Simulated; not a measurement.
# SiIr3Ho, r2SCAN: a self-consistent calculation at fixed positions

Program: an electronic-structure code (development build), plane waves with its own PAW datasets. The cell is a known structure type with other elements put in, at an estimated volume. It was generated, and needn't be a real material.

## Input

Lengths are in Å, energies in eV and positions fractional. Keys for the starting density, mixing and convergence are left out.

```yaml
crystal:
  lattice:
    - [4.346914, 0.0, 0.0]
    - [0.0, 4.346914, 0.0]
    - [0.0, 0.0, 4.346914]
  atoms:
    - { symbol: Si, position: [0.5, 0.5, 0.5] }
    - { symbol: Ir, position: [0.0, 0.5, 0.5] }
    - { symbol: Ir, position: [0.5, 0.0, 0.5] }
    - { symbol: Ir, position: [0.5, 0.5, 0.0] }
    - { symbol: Ho, position: [0.0, 0.0, 0.0] }
kpoints:
  mp_grid: { grid: [4, 4, 4], shift: [0.0, 0.0, 0.0] }
magnetization:
  spin_polarized: false
scf:
  occupations: { method: fermi_dirac }
  lower_state_search: standard
hamiltonian:
  pseudopotentials: { kind: paw }
  xc: r2scan
basis:
  ecutwfc: 500
```

## Result

- Free energy: -47814.0800 eV per cell, -9562.8160 eV per atom (its zero depends on the PAW datasets)
- Energy extrapolated to zero smearing: -47813.8599 eV per cell
- Valence electrons: 76
- k-points at the start of the run: 36 (the crystal's symmetry wasn't imposed)
- Spin: not polarised

Electrons near each atom are the smooth valence density's integral over a sphere (radii in Å: Si 1.40, Ir 1.40, Ho 1.40). The spheres may overlap, only waves up to 11 Å⁻¹ are summed, and the values aren't ionic charges.

| Atom | Electrons |
|---|---|
| Si 1 | 5.98 |
| Ir 2 | 16.28 |
| Ir 3 | 16.28 |
| Ir 4 | 16.28 |
| Ho 5 | 18.91 |

Long-wave Fourier components of the smooth valence density, as its integral over the cell times exp(-iG·r), in electrons:

| h k l | d, Å | Re | Im |
|---|---|---|---|
| 0 0 1 | 4.347 | 1.30 | 0.00 |
| 0 1 0 | 4.347 | 1.30 | 0.00 |
| 1 0 0 | 4.347 | 1.30 | 0.00 |
| 0 1 1 | 3.074 | 4.64 | 0.00 |
| 0 1 -1 | 3.074 | 4.64 | 0.00 |
| 1 0 1 | 3.074 | 4.64 | 0.00 |
| 1 0 -1 | 3.074 | 4.64 | 0.00 |
| 1 1 0 | 3.074 | 4.64 | 0.00 |
| 1 -1 0 | 3.074 | 4.64 | 0.00 |
| 1 1 1 | 2.510 | 35.6 | 0.00 |
| 1 1 -1 | 2.510 | 35.6 | 0.00 |
| 1 -1 1 | 2.510 | 35.6 | 0.00 |
| 1 -1 -1 | 2.510 | 35.6 | 0.00 |
| 0 0 2 | 2.174 | 30.2 | 0.00 |

This state isn't known to be the ground state.
